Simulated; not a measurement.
# Si4Sn4La2, r2SCAN: a self-consistent calculation at fixed positions

Program: an electronic-structure code (development build), plane waves with its own PAW datasets. The cell is a known structure type with other elements put in, then strained and with its atoms displaced. It was generated, and needn't be a real material.

## Input

Lengths are in Å, energies in eV and positions fractional. Keys for the starting density, mixing and convergence are left out.

```yaml
crystal:
  lattice:
    - [0.001445, 4.440948, 0.014632]
    - [4.544726, 0.001477, -0.02816]
    - [2.343016, 2.18408, -11.381199]
  atoms:
    - { symbol: Si, position: [0.593788, 0.338062, 0.291356] }
    - { symbol: Si, position: [0.411868, 0.631511, 0.707802] }
    - { symbol: Sn, position: [0.960649, 0.688669, 0.573719] }
    - { symbol: Sn, position: [0.05289, 0.283394, 0.416843] }
    - { symbol: Sn, position: [0.470434, 0.214092, 0.578279] }
    - { symbol: Sn, position: [0.525824, 0.796566, 0.418255] }
    - { symbol: La, position: [0.142317, 0.916761, 0.163691] }
    - { symbol: La, position: [0.832599, 0.035803, 0.828563] }
    - { symbol: Si, position: [0.717407, 0.477336, 0.067933] }
    - { symbol: Si, position: [0.274093, 0.49921, 0.937115] }
kpoints:
  mp_grid: { grid: [4, 4, 2], shift: [0.5, 0.0, 0.0] }
magnetization:
  spin_polarized: false
scf:
  occupations: { method: fermi_dirac }
  lower_state_search: "off"
hamiltonian:
  pseudopotentials: { kind: paw }
  xc: r2scan
basis:
  ecutwfc: 500
```

## Result

- Free energy: -39238.6765 eV per cell, -3923.8677 eV per atom (its zero depends on the PAW datasets)
- Energy extrapolated to zero smearing: -39238.6003 eV per cell
- Valence electrons: 94
- k-points at the start of the run: 16
- Spin: not polarised

Electrons near each atom are the smooth valence density's integral over a sphere (radii in Å: Si 1.40, Sn 1.40, La 1.40). The spheres may overlap, only waves up to 11 Å⁻¹ are summed, and the values aren't ionic charges.

| Atom | Electrons |
|---|---|
| Si 1 | 3.44 |
| Si 2 | 3.37 |
| Sn 3 | 12.51 |
| Sn 4 | 12.53 |
| Sn 5 | 12.51 |
| Sn 6 | 12.53 |
| La 7 | 8.12 |
| La 8 | 8.11 |
| Si 9 | 3.15 |
| Si 10 | 3.12 |

Long-wave Fourier components of the smooth valence density, as its integral over the cell times exp(-iG·r), in electrons:

| h k l | d, Å | Re | Im |
|---|---|---|---|
| 0 0 1 | 11.374 | -32.1 | -0.82 |
| 0 0 2 | 5.687 | 16.4 | 0.49 |
| 0 1 1 | 4.467 | 4.05 | 0.66 |
| 0 1 0 | 4.446 | 4.06 | 0.50 |
| 1 0 0 | 4.364 | 2.12 | -0.48 |
| 1 0 1 | 4.353 | -1.98 | 0.08 |
| 0 1 2 | 3.919 | -2.02 | 1.86 |
| 0 1 -1 | 3.877 | 2.26 | 1.65 |
| 1 0 -1 | 3.843 | 9.32 | 1.55 |
| 1 0 2 | 3.821 | -5.21 | -1.67 |
| 0 0 3 | 3.791 | -10.3 | -1.07 |
| 0 1 3 | 3.235 | -8.02 | -4.66 |
| 0 1 -2 | 3.196 | -8.05 | -2.19 |
| 1 0 -2 | 3.188 | 2.46 | -0.53 |

This state isn't known to be the ground state.
